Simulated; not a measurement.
# AsK, r2SCAN: a self-consistent calculation at fixed positions

Program: an electronic-structure code (development build), plane waves with its own PAW datasets. The cell is a known structure type with other elements put in, at an estimated volume. It was generated, and needn't be a real material.

## Input

Lengths are in Å, energies in eV and positions fractional. Keys for the starting density, mixing and convergence are left out.

```yaml
crystal:
  lattice:
    - [0.0, 3.109059, 3.109059]
    - [3.109059, 0.0, 3.109059]
    - [3.109059, 3.109059, 0.0]
  atoms:
    - { symbol: As, position: [0.0, 0.0, 0.0] }
    - { symbol: K, position: [0.5, 0.5, 0.5] }
kpoints:
  mp_grid: { grid: [5, 5, 5], shift: [0.0, 0.0, 0.0] }
magnetization:
  spin_polarized: false
scf:
  occupations: { method: fermi_dirac, width: 0.1305 }
  lower_state_search: "off"
hamiltonian:
  pseudopotentials: { kind: paw }
  xc: r2scan
basis:
  ecutwfc: 500
```

## Result

- Free energy: -6405.9678 eV per cell, -3202.9839 eV per atom (its zero depends on the PAW datasets)
- Energy extrapolated to zero smearing: -6405.8550 eV per cell
- Valence electrons: 24
- k-points at the start of the run: 10
- Spin: not polarised

Electrons near each atom are the smooth valence density's integral over a sphere (radii in Å: As 1.40, K 1.40). The spheres may overlap, only waves up to 11 Å⁻¹ are summed, and the values aren't ionic charges.

| Atom | Electrons |
|---|---|
| As 1 | 13.77 |
| K 2 | 7.94 |

Long-wave Fourier components of the smooth valence density, as the integral over the cell of the density times exp(-iG·r), in electrons:

| h k l | d, Å | Re | Im |
|---|---|---|---|
| 0 0 1 | 3.590 | 5.33 | 0.00 |
| 0 1 0 | 3.590 | 5.33 | 0.00 |
| 1 0 0 | 3.590 | 5.33 | 0.00 |
| 1 1 1 | 3.590 | 5.33 | 0.00 |
| 0 1 1 | 3.109 | 15.4 | 0.00 |
| 1 0 1 | 3.109 | 15.4 | 0.00 |
| 1 1 0 | 3.109 | 15.4 | 0.00 |
| 0 1 -1 | 2.198 | 11.3 | 0.00 |
| 1 0 -1 | 2.198 | 11.3 | 0.00 |
| 1 1 2 | 2.198 | 11.3 | 0.00 |
| 1 2 1 | 2.198 | 11.3 | 0.00 |
| 1 -1 0 | 2.198 | 11.3 | 0.00 |
| 2 1 1 | 2.198 | 11.3 | 0.00 |
| 0 1 2 | 1.875 | 4.07 | 0.00 |

This state isn't known to be the ground state.
